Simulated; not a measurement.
# Hf2Co4, PBE: a self-consistent calculation at fixed positions

Program: an electronic-structure code (development build), plane waves with its own PAW datasets. The cell is disordered. It was generated, and needn't be a real material.

## Input

Lengths are in Å, energies in eV and positions fractional. Keys for the starting density, mixing and convergence are left out.

```yaml
crystal:
  lattice:
    - [3.976185, 0.867842, -0.792392]
    - [0.392167, 5.480387, 0.462919]
    - [-0.424914, 0.138396, 4.262996]
  atoms:
    - { symbol: Hf, position: [0.219797, 0.714718, 0.993632] }
    - { symbol: Hf, position: [0.875397, 0.350962, 0.069633] }
    - { symbol: Co, position: [0.922813, 0.943629, 0.403021] }
    - { symbol: Co, position: [0.491261, 0.063551, 0.890221] }
    - { symbol: Co, position: [0.747664, 0.60699, 0.506301] }
    - { symbol: Co, position: [0.31743, 0.446546, 0.553642] }
kpoints:
  mp_grid: { grid: [5, 4, 5], shift: [0.0, 0.0, 0.0] }
magnetization:
  spin_polarized: false
scf:
  occupations: { method: fermi_dirac }
  lower_state_search: "off"
hamiltonian:
  pseudopotentials: { kind: paw }
  xc: pbe
basis:
  ecutwfc: 420
```

## Result

- Free energy: -51944.4477 eV per cell, -8657.4079 eV per atom (its zero depends on the PAW datasets)
- Energy extrapolated to zero smearing: -51944.2908 eV per cell
- Valence electrons: 120
- k-points at the start of the run: 51
- Spin: not polarised

Electrons near each atom are the smooth valence density's integral over a sphere (radii in Å: Hf 1.40, Co 1.39). The spheres may overlap, only waves up to 11 Å⁻¹ are summed, and the values aren't ionic charges.

| Atom | Electrons |
|---|---|
| Hf 1 | 24.41 |
| Hf 2 | 24.38 |
| Co 3 | 16.94 |
| Co 4 | 16.78 |
| Co 5 | 17.34 |
| Co 6 | 17.31 |

Long-wave Fourier components of the smooth valence density, as its integral over the cell times exp(-iG·r), in electrons:

| h k l | d, Å | Re | Im |
|---|---|---|---|
| 0 1 0 | 5.222 | -16.1 | 7.64 |
| 0 0 1 | 4.038 | 10.4 | -1.67 |
| 1 0 0 | 3.794 | 10.3 | 1.49 |
| 1 1 0 | 3.640 | 9.78 | 6.24 |
| 0 1 1 | 3.547 | 7.42 | -6.87 |
| 1 0 -1 | 3.350 | -12.9 | 8.56 |
| 1 1 -1 | 2.967 | 17.4 | -2.09 |
| 0 1 -1 | 2.929 | 7.08 | -7.40 |
| 1 -1 0 | 2.703 | -15.3 | -1.32 |
| 1 -1 -1 | 2.692 | -66.2 | 2.93 |
| 0 2 0 | 2.611 | 9.92 | 3.37 |
| 1 2 0 | 2.542 | -13.0 | 29.6 |
| 1 1 1 | 2.500 | -0.09 | -24.6 |
| 0 2 1 | 2.418 | -15.4 | 3.00 |

This state isn't known to be the ground state.
